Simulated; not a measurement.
# VF6Cs2Tl, PBE: a self-consistent calculation at fixed positions

Program: an electronic-structure code (development build), plane waves with its own PAW datasets. The cell is a slab in vacuum. It was generated, and needn't be a real material.

## Input

Lengths are in Å, energies in eV and positions fractional. Keys for the starting density, mixing and convergence are left out.

```yaml
crystal:
  lattice:
    - [6.43895, 0.0, 0.0]
    - [3.237886, -5.437166, 0.0]
    - [0.0, 0.0, 15.915471]
  atoms:
    - { symbol: V, position: [0.344929, 0.247353, 0.291727] }
    - { symbol: F, position: [0.252489, 0.805632, 0.038249] }
    - { symbol: F, position: [0.848312, 0.232827, 0.030496] }
    - { symbol: F, position: [0.033986, 0.403035, 0.224214] }
    - { symbol: F, position: [0.452624, 0.009422, 0.225107] }
    - { symbol: F, position: [0.476842, 0.413038, 0.224139] }
    - { symbol: F, position: [0.831568, 0.81908, 0.02998] }
    - { symbol: Cs, position: [0.31492, 0.296477, 0.05428] }
    - { symbol: Cs, position: [0.988839, 0.936041, 0.214574] }
    - { symbol: Tl, position: [0.634156, 0.631956, 0.121851] }
kpoints:
  mp_grid: { grid: [3, 4, 1], shift: [0.0, 0.0, 0.0] }
magnetization:
  spin_polarized: false
scf:
  occupations: { method: fermi_dirac }
  lower_state_search: "off"
hamiltonian:
  pseudopotentials: { kind: paw }
  xc: pbe
basis:
  ecutwfc: 420
```

## Result

- Free energy: -30548.2898 eV per cell, -3054.8290 eV per atom (its zero depends on the PAW datasets)
- Energy extrapolated to zero smearing: -30548.0267 eV per cell
- Valence electrons: 86
- k-points at the start of the run: 7
- Spin: not polarised

Electrons near each atom are the smooth valence density's integral over a sphere (radii in Å: V 1.40, F 0.96, Cs 1.40, Tl 1.40). The spheres may overlap, only waves up to 11 Å⁻¹ are summed, and the values aren't ionic charges.

| Atom | Electrons |
|---|---|
| V 1 | 12.84 |
| F 2 | 6.57 |
| F 3 | 6.54 |
| F 4 | 6.65 |
| F 5 | 6.78 |
| F 6 | 6.67 |
| F 7 | 6.55 |
| Cs 8 | 6.69 |
| Cs 9 | 6.68 |
| Tl 10 | 11.11 |

Long-wave Fourier components of the smooth valence density, as its integral over the cell times exp(-iG·r), in electrons:

| h k l | d, Å | Re | Im |
|---|---|---|---|
| 0 0 1 | 15.915 | 39.9 | -56.9 |
| 0 0 2 | 7.958 | -11.1 | -28.4 |
| 1 1 0 | 5.549 | -8.61 | 2.26 |
| 1 0 0 | 5.532 | -8.60 | -6.10 |
| 0 1 0 | 5.437 | -1.64 | -8.60 |
| 0 0 3 | 5.305 | 7.20 | 5.54 |
| 1 1 1 | 5.239 | 7.76 | 6.46 |
| 1 1 -1 | 5.239 | 2.77 | -15.9 |
| 1 0 1 | 5.226 | -6.64 | 17.0 |
| 1 0 -1 | 5.226 | 10.1 | -3.85 |
| 0 1 1 | 5.145 | -11.4 | 10.7 |
| 0 1 -1 | 5.145 | 10.4 | 4.48 |
| 1 1 2 | 4.551 | 4.56 | -8.93 |
| 1 1 -2 | 4.551 | 22.9 | -0.83 |

This state isn't known to be the ground state.
